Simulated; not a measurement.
# C4O4, PBE: a self-consistent calculation at fixed positions

Program: an electronic-structure code (development build), plane waves with its own PAW datasets. The cell is strained, with displaced atoms. It was generated, and needn't be a real material.

## Input

Lengths are in Å, energies in eV and positions fractional. Keys for the starting density, mixing and convergence are left out.

```yaml
crystal:
  lattice:
    - [5.74804963, -0.00837238, 0.01482802]
    - [-0.00837238, 5.78188787, 0.0692665]
    - [0.01482802, 0.0692665, 5.73785559]
  atoms:
    - { symbol: C, position: [0.96799539, 0.95613469, 0.92436094] }
    - { symbol: C, position: [0.50916967, 0.03866964, 0.45083292] }
    - { symbol: C, position: [0.4280878, 0.54396257, 0.03785841] }
    - { symbol: C, position: [0.04668675, 0.43402111, 0.54162961] }
    - { symbol: O, position: [0.07425435, 0.05836722, 0.06426736] }
    - { symbol: O, position: [0.42517689, 0.93528494, 0.57021321] }
    - { symbol: O, position: [0.57840464, 0.42375138, 0.928608] }
    - { symbol: O, position: [0.93637604, 0.56158364, 0.44333069] }
kpoints:
  mp_grid: { grid: [3, 3, 3], shift: [0.0, 0.0, 0.5] }
magnetization:
  spin_polarized: false
scf:
  occupations: { method: cold, width: 0.217 }
  lower_state_search: "off"
hamiltonian:
  pseudopotentials: { kind: paw }
  xc: pbe
basis:
  ecutwfc: 420
```

## Result

- Free energy: -3264.4591 eV per cell, -408.0574 eV per atom (its zero depends on the PAW datasets)
- Energy extrapolated to zero smearing: -3264.4591 eV per cell
- Valence electrons: 40
- k-points at the start of the run: 14
- Spin: not polarised

Electrons near each atom are the smooth valence density's integral over a sphere (radii in Å: C 1.06, O 0.95). The spheres may overlap, only waves up to 11 Å⁻¹ are summed, and the values aren't ionic charges.

| Atom | Electrons |
|---|---|
| C 1 | 4.46 |
| C 2 | 5.43 |
| C 3 | 3.97 |
| C 4 | 4.81 |
| O 5 | 5.89 |
| O 6 | 6.24 |
| O 7 | 5.71 |
| O 8 | 6.01 |

Long-wave Fourier components of the smooth valence density, as its integral over the cell times exp(-iG·r), in electrons:

| h k l | d, Å | Re | Im |
|---|---|---|---|
| 0 1 0 | 5.781 | 0.46 | -0.66 |
| 1 0 0 | 5.748 | 0.35 | -1.74 |
| 0 0 1 | 5.737 | -0.36 | 1.22 |
| 0 1 1 | 4.122 | 0.10 | -3.90 |
| 1 -1 0 | 4.082 | -0.80 | -5.53 |
| 1 0 1 | 4.071 | -0.58 | -3.42 |
| 1 1 0 | 4.070 | -0.16 | -5.24 |
| 1 0 -1 | 4.050 | 0.51 | 3.87 |
| 0 1 -1 | 4.024 | 0.14 | -4.16 |
| 1 1 1 | 3.352 | 22.7 | 2.56 |
| 1 -1 -1 | 3.347 | 21.2 | 0.09 |
| 1 -1 1 | 3.305 | 21.6 | -0.59 |
| 1 1 -1 | 3.288 | 22.2 | -0.54 |
| 0 2 0 | 2.890 | 18.0 | 1.28 |

This state isn't known to be the ground state.
